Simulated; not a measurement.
# Rb2Cl6Mn2, PBE: a self-consistent calculation at fixed positions

Program: an electronic-structure code (development build), plane waves with its own PAW datasets. The cell is a known structure type with other elements put in, at an estimated volume. It was generated, and needn't be a real material.

## Input

Lengths are in Å, energies in eV and positions fractional. Keys for the starting density, mixing and convergence are left out.

```yaml
crystal:
  lattice:
    - [3.613978, 6.259593, 0.0]
    - [-3.613978, 6.259593, 0.0]
    - [0.0, 0.0, 6.337781]
  atoms:
    - { symbol: Rb, position: [0.3333, 0.3334, 0.75] }
    - { symbol: Rb, position: [0.6666, 0.6667, 0.25] }
    - { symbol: Cl, position: [0.16, 0.16, 0.25] }
    - { symbol: Cl, position: [0.84, 0.32, 0.75] }
    - { symbol: Cl, position: [0.68, 0.16, 0.25] }
    - { symbol: Cl, position: [0.84, 0.84, 0.75] }
    - { symbol: Cl, position: [0.16, 0.68, 0.25] }
    - { symbol: Cl, position: [0.32, 0.84, 0.75] }
    - { symbol: Mn, position: [0.0, 0.0, 0.0] }
    - { symbol: Mn, position: [0.0, 0.0, 0.5] }
kpoints:
  mp_grid: { grid: [3, 3, 3], shift: [0.0, 0.0, 0.0] }
magnetization:
  spin_polarized: false
scf:
  occupations: { method: fermi_dirac }
  lower_state_search: "off"
hamiltonian:
  pseudopotentials: { kind: paw }
  xc: pbe
basis:
  ecutwfc: 420
```

## Result

- Free energy: -20819.0010 eV per cell, -2081.9001 eV per atom (its zero depends on the PAW datasets)
- Energy extrapolated to zero smearing: -20818.8000 eV per cell
- Valence electrons: 90
- k-points at the start of the run: 8
- Spin: not polarised

Electrons near each atom are the smooth valence density's integral over a sphere (radii in Å: Rb 1.40, Cl 1.28, Mn 1.40). The spheres may overlap, only waves up to 11 Å⁻¹ are summed, and the values aren't ionic charges.

| Atom | Electrons |
|---|---|
| Rb 1 | 7.42 |
| Rb 2 | 7.42 |
| Cl 3 | 6.18 |
| Cl 4 | 6.18 |
| Cl 5 | 6.18 |
| Cl 6 | 6.18 |
| Cl 7 | 6.18 |
| Cl 8 | 6.18 |
| Mn 9 | 14.04 |
| Mn 10 | 14.04 |

Long-wave Fourier components of the smooth valence density, as its integral over the cell times exp(-iG·r), in electrons:

| h k l | d, Å | Re | Im |
|---|---|---|---|
| 0 1 0 | 6.260 | 27.7 | 0.00 |
| 1 0 0 | 6.260 | 27.7 | 0.00 |
| 1 1 0 | 6.260 | 27.7 | 0.00 |
| 0 1 1 | 4.454 | 2.30 | 0.00 |
| 0 1 -1 | 4.454 | -2.30 | 0.00 |
| 1 0 1 | 4.454 | 2.30 | 0.00 |
| 1 0 -1 | 4.454 | -2.30 | 0.00 |
| 1 1 1 | 4.454 | -2.30 | 0.00 |
| 1 1 -1 | 4.454 | 2.30 | 0.00 |
| 1 -1 0 | 3.614 | 24.2 | 0.01 |
| 1 2 0 | 3.614 | 24.2 | 0.00 |
| 2 1 0 | 3.614 | 24.2 | 0.00 |
| 0 0 2 | 3.169 | -10.4 | 0.00 |
| 0 2 0 | 3.130 | 5.75 | 0.00 |

This state isn't known to be the ground state.
